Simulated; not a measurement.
# CuCa7S8, PBE: a self-consistent calculation at fixed positions

Program: an electronic-structure code (development build), plane waves with its own PAW datasets. The cell is a crystal's, with a point defect. It was generated, and needn't be a real material.

## Input

Lengths are in Å, energies in eV and positions fractional. Keys for the starting density, mixing and convergence are left out.

```yaml
crystal:
  lattice:
    - [0.0, 5.67507564, 5.67507564]
    - [5.67507564, 0.0, 5.67507564]
    - [5.67507564, 5.67507564, 0.0]
  atoms:
    - { symbol: Cu, position: [0.0, 0.0, 0.0], spin: 2.0 }
    - { symbol: Ca, position: [0.0, 0.0, 0.5] }
    - { symbol: Ca, position: [0.0, 0.5, 0.0] }
    - { symbol: Ca, position: [0.0, 0.5, 0.5] }
    - { symbol: Ca, position: [0.5, 0.0, 0.0] }
    - { symbol: Ca, position: [0.5, 0.0, 0.5] }
    - { symbol: Ca, position: [0.5, 0.5, 0.0] }
    - { symbol: Ca, position: [0.5, 0.5, 0.5] }
    - { symbol: S, position: [0.25, 0.25, 0.25] }
    - { symbol: S, position: [0.25, 0.25, 0.75] }
    - { symbol: S, position: [0.25, 0.75, 0.25] }
    - { symbol: S, position: [0.25, 0.75, 0.75] }
    - { symbol: S, position: [0.75, 0.25, 0.25] }
    - { symbol: S, position: [0.75, 0.25, 0.75] }
    - { symbol: S, position: [0.75, 0.75, 0.25] }
    - { symbol: S, position: [0.75, 0.75, 0.75] }
kpoints:
  mp_grid: { grid: [3, 3, 3], shift: [0.0, 0.0, 0.0] }
magnetization:
  spin_polarized: true
scf:
  occupations: { method: fermi_dirac }
hamiltonian:
  pseudopotentials: { kind: paw }
  xc: pbe
basis:
  ecutwfc: 420
total_charge: 1
```

## Result

- Free energy: -26594.5474 eV per cell, -1662.1592 eV per atom (its zero depends on the PAW datasets)
- Energy extrapolated to zero smearing: -26594.4090 eV per cell
- Valence electrons: 136
- k-points at the start of the run: 4
- Spin: collinear
- Total spin moment of the cell: about 0.1 μB

Electrons near each atom are the smooth valence density's integral over a sphere (radii in Å: Cu 1.40, Ca 1.40, S 1.32). The spheres may overlap, only waves up to 11 Å⁻¹ are summed, and the values aren't ionic charges. The spin moments are the program's own, from other spheres that don't overlap.

| Atom | Electrons | Spin moment, μB |
|---|---|---|
| Cu 1 | 17.80 | 0.03 |
| Ca 2 | 8.43 | 0.00 |
| Ca 3 | 8.43 | 0.00 |
| Ca 4 | 8.43 | 0.00 |
| Ca 5 | 8.43 | 0.00 |
| Ca 6 | 8.43 | 0.00 |
| Ca 7 | 8.43 | 0.00 |
| Ca 8 | 8.46 | 0.00 |
| S 9 | 5.37 | 0.00 |
| S 10 | 5.28 | 0.01 |
| S 11 | 5.28 | 0.01 |
| S 12 | 5.28 | 0.01 |
| S 13 | 5.28 | 0.01 |
| S 14 | 5.28 | 0.01 |
| S 15 | 5.28 | 0.01 |
| S 16 | 5.37 | 0.00 |

Long-wave Fourier components of the smooth valence density, as its integral over the cell times exp(-iG·r), in electrons:

| h k l | d, Å | Re | Im |
|---|---|---|---|
| 1 1 1 | 6.553 | 9.25 | 0.00 |
| 0 0 1 | 6.553 | 9.25 | 0.00 |
| 0 1 0 | 6.553 | 9.25 | 0.00 |
| 1 0 0 | 6.553 | 9.25 | 0.00 |
| 0 1 1 | 5.675 | 9.15 | 0.00 |
| 1 0 1 | 5.675 | 9.15 | 0.00 |
| 1 1 0 | 5.675 | 9.15 | 0.00 |
| 0 1 -1 | 4.013 | 9.21 | 0.00 |
| 1 0 -1 | 4.013 | 9.21 | 0.00 |
| 1 1 2 | 4.013 | 9.21 | 0.00 |
| 1 2 1 | 4.013 | 9.21 | 0.00 |
| 1 -1 0 | 4.013 | 9.21 | 0.00 |
| 2 1 1 | 4.013 | 9.21 | 0.00 |
| 2 2 1 | 3.422 | 9.07 | 0.00 |

This state isn't known to be the ground state.
